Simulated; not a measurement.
# LiCl2, LC-ωPBE: a self-consistent calculation at fixed positions

Program: an electronic-structure code (development build), plane waves with its own PAW datasets. The system is an isolated atom, molecule or cluster in a periodic box.

## Input

Lengths are in Å, energies in eV and positions fractional. Keys for the starting density, mixing and convergence are left out.

```yaml
crystal:
  lattice:
    - [14.057628, 0.0, 0.0]
    - [0.0, 13.191854, 0.0]
    - [0.0, 0.0, 12.14628]
  atoms:
    - { symbol: Li, position: [0.515043367, 0.496681661, 0.495554507] }
    - { symbol: Cl, position: [0.38858568, 0.414088347, 0.449733812] }
    - { symbol: Cl, position: [0.61141432, 0.585911653, 0.550266188] }
kpoints:
  mp_grid: { grid: [1, 1, 1], shift: [0, 0, 0] }
magnetization:
  spin_polarized: false
scf:
  occupations: { method: fermi_dirac }
hamiltonian:
  pseudopotentials: { kind: paw }
  xc: lc_wpbe
total_charge: 1
basis:
  ecutwfc: 420
```

## Result

- Free energy: -2355.9022 eV per cell, -785.3007 eV per atom (its zero depends on the PAW datasets)
- Valence electrons: 16
- k-points at the start of the run: 1
- Spin: not polarised

Electrons near each atom are the smooth valence density's integral over a sphere (radii in Å: Li 1.40, Cl 1.28). The spheres may overlap, only waves up to 11 Å⁻¹ are summed, and the values aren't ionic charges.

| Atom | Electrons |
|---|---|
| Li 1 | 3.36 |
| Cl 2 | 5.80 |
| Cl 3 | 5.90 |

Long-wave Fourier components of the smooth valence density, as its integral over the cell times exp(-iG·r), in electrons:

| h k l | d, Å | Re | Im |
|---|---|---|---|
| 1 0 0 | 14.058 | -12.5 | 0.27 |
| 0 1 0 | 13.192 | -13.6 | -0.01 |
| 0 0 1 | 12.146 | -14.7 | -0.04 |
| 1 1 0 | 9.620 | 6.54 | -0.24 |
| 1 -1 0 | 9.620 | 14.9 | -0.27 |
| 1 0 1 | 9.191 | 9.02 | -0.22 |
| 1 0 -1 | 9.191 | 14.0 | -0.30 |
| 0 1 1 | 8.935 | 10.6 | 0.06 |
| 0 1 -1 | 8.935 | 14.5 | -0.03 |
| 1 1 1 | 7.541 | -2.61 | 0.17 |
| 1 1 -1 | 7.541 | -9.63 | 0.29 |
| 1 -1 1 | 7.541 | -13.1 | 0.23 |
| 1 -1 -1 | 7.541 | -14.4 | 0.31 |
| 2 0 0 | 7.029 | 4.39 | -0.51 |

A later search on this cell and these settings reached a state 142 meV per atom lower, so the state above isn't the ground state.
